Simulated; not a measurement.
# Ag2Sc2O4, r2SCAN +U: a self-consistent calculation at fixed positions

Program: an electronic-structure code (development build), plane waves with its own PAW datasets. The cell is a known structure type with other elements put in, at an estimated volume. It was generated, and needn't be a real material. It carries a charge of -1 e.

## Input

Lengths are in Å, energies in eV and positions fractional. Keys for the starting density, mixing and convergence are left out.

```yaml
crystal:
  lattice:
    - [3.373335, 0.0, 0.0]
    - [-1.686667, 2.921395, 0.0]
    - [0.0, 0.0, 11.908892]
  atoms:
    - { symbol: Ag, position: [0.3333, 0.6667, 0.25] }
    - { symbol: Ag, position: [0.6666, 0.3333, 0.75] }
    - { symbol: Sc, position: [0.0, 0.0, 0.0] }
    - { symbol: Sc, position: [0.0, 0.0, 0.5] }
    - { symbol: O, position: [0.3333, 0.6667, 0.08984] }
    - { symbol: O, position: [0.6666, 0.3333, 0.58984] }
    - { symbol: O, position: [0.3333, 0.6667, 0.41016] }
    - { symbol: O, position: [0.6667, 0.3334, 0.91016] }
kpoints:
  mp_grid: { grid: [6, 6, 2], shift: [0.0, 0.0, 0.0] }
magnetization:
  spin_polarized: false
scf:
  occupations: { method: cold, width: 0.0214 }
  lower_state_search: "off"
hamiltonian:
  pseudopotentials: { kind: paw }
  xc: r2scan
  hubbard:
    projectors: all-electron-ortho-atomic
    sites: [{ species: Sc, l: d, u_eff: 2.72 }]
total_charge: -1
basis:
  ecutwfc: 500
```

## Result

- Free energy: -21755.8095 eV per cell, -2719.4762 eV per atom (its zero depends on the PAW datasets)
- Energy extrapolated to zero smearing: -21755.8100 eV per cell
- Valence electrons: 85
- k-points at the start of the run: 40
- Spin: not polarised

Electrons near each atom are the smooth valence density's integral over a sphere (radii in Å: Ag 1.40, Sc 1.40, O 0.95). The spheres may overlap, only waves up to 11 Å⁻¹ are summed, and the values aren't ionic charges.

| Atom | Electrons |
|---|---|
| Ag 1 | 18.61 |
| Ag 2 | 18.61 |
| Sc 3 | 9.67 |
| Sc 4 | 9.67 |
| O 5 | 5.82 |
| O 6 | 5.82 |
| O 7 | 5.82 |
| O 8 | 5.82 |

Eigenvalues of the Hubbard occupation matrices (for one spin):

- Sc 3 3d: 0.11 0.11 0.12 0.18 0.18
- Sc 4 3d: 0.11 0.11 0.12 0.18 0.18

Long-wave Fourier components of the smooth valence density, as the integral over the cell of the density times exp(-iG·r), in electrons:

| h k l | d, Å | Re | Im |
|---|---|---|---|
| 0 0 2 | 5.954 | -6.00 | 0.00 |
| 0 0 4 | 2.977 | 26.5 | 0.00 |
| 0 1 0 | 2.921 | -9.12 | 0.00 |
| 1 0 0 | 2.921 | -9.13 | -0.01 |
| 1 -1 0 | 2.921 | -9.13 | -0.01 |
| 0 1 1 | 2.837 | 29.0 | 0.00 |
| 0 1 -1 | 2.837 | -29.0 | 0.00 |
| 1 0 1 | 2.837 | -29.0 | -0.01 |
| 1 0 -1 | 2.837 | 29.0 | 0.01 |
| 1 -1 1 | 2.837 | 29.0 | 0.01 |
| 1 -1 -1 | 2.837 | -29.0 | -0.01 |
| 0 1 2 | 2.623 | 18.9 | 0.00 |
| 0 1 -2 | 2.623 | 18.9 | 0.00 |
| 1 0 2 | 2.623 | 18.9 | 0.01 |

This state isn't known to be the ground state.
